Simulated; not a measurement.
# Sn3Rh3Ho3, r2SCAN: a self-consistent calculation at fixed positions

Program: an electronic-structure code (development build), plane waves with its own PAW datasets. The cell is strained, with displaced atoms. It was generated, and needn't be a real material.

## Input

Lengths are in Å, energies in eV and positions fractional. Keys for the starting density, mixing and convergence are left out.

```yaml
crystal:
  lattice:
    - [3.903694, 6.591485, 0.009914]
    - [-3.790373, 6.526059, 7.9e-05]
    - [0.004916, 0.002883, 3.879735]
  atoms:
    - { symbol: Sn, position: [0.758013, 0.247319, 0.496145] }
    - { symbol: Sn, position: [0.280844, 0.966486, 0.50971] }
    - { symbol: Sn, position: [0.017441, 0.738485, 0.456104] }
    - { symbol: Rh, position: [0.983047, 0.010343, 0.03909] }
    - { symbol: Ho, position: [0.429804, 0.590243, 0.97654] }
    - { symbol: Ho, position: [0.60377, 0.023113, 0.006814] }
    - { symbol: Ho, position: [0.993686, 0.384169, 0.985493] }
    - { symbol: Rh, position: [0.350156, 0.329948, 0.503101] }
    - { symbol: Rh, position: [0.633628, 0.684083, 0.460923] }
kpoints:
  mp_grid: { grid: [3, 3, 5], shift: [0.0, 0.0, 0.5] }
magnetization:
  spin_polarized: false
scf:
  occupations: { method: fermi_dirac }
  lower_state_search: standard
hamiltonian:
  pseudopotentials: { kind: paw }
  xc: r2scan
basis:
  ecutwfc: 500
```

## Result

- Free energy: -71352.1576 eV per cell, -7928.0175 eV per atom (its zero depends on the PAW datasets)
- Energy extrapolated to zero smearing: -71351.5738 eV per cell
- Valence electrons: 156
- k-points at the start of the run: 23
- Spin: not polarised

Electrons near each atom are the smooth valence density's integral over a sphere (radii in Å: Sn 1.40, Rh 1.40, Ho 1.40). The spheres may overlap, only waves up to 11 Å⁻¹ are summed, and the values aren't ionic charges.

| Atom | Electrons |
|---|---|
| Sn 1 | 12.50 |
| Sn 2 | 12.40 |
| Sn 3 | 12.32 |
| Rh 4 | 16.53 |
| Ho 5 | 18.99 |
| Ho 6 | 18.95 |
| Ho 7 | 18.89 |
| Rh 8 | 16.24 |
| Rh 9 | 16.37 |

Long-wave Fourier components of the smooth valence density, as its integral over the cell times exp(-iG·r), in electrons:

| h k l | d, Å | Re | Im |
|---|---|---|---|
| 1 0 0 | 6.686 | -6.81 | 3.65 |
| 0 1 0 | 6.587 | 1.77 | -3.00 |
| 1 1 0 | 6.558 | 7.41 | -1.81 |
| 0 0 1 | 3.880 | 4.73 | -5.30 |
| 1 -1 0 | 3.847 | 4.60 | 17.4 |
| 2 1 0 | 3.829 | 6.18 | -7.12 |
| 1 2 0 | 3.773 | 10.4 | 17.2 |
| 1 0 1 | 3.360 | 13.0 | 2.52 |
| 1 0 -1 | 3.351 | 4.23 | 10.0 |
| 0 1 -1 | 3.345 | 0.51 | -1.83 |
| 2 0 0 | 3.343 | 25.7 | 2.73 |
| 1 1 1 | 3.341 | 7.34 | -1.09 |
| 0 1 1 | 3.341 | 9.25 | -10.9 |
| 1 1 -1 | 3.337 | 3.50 | -0.11 |

This state isn't known to be the ground state.
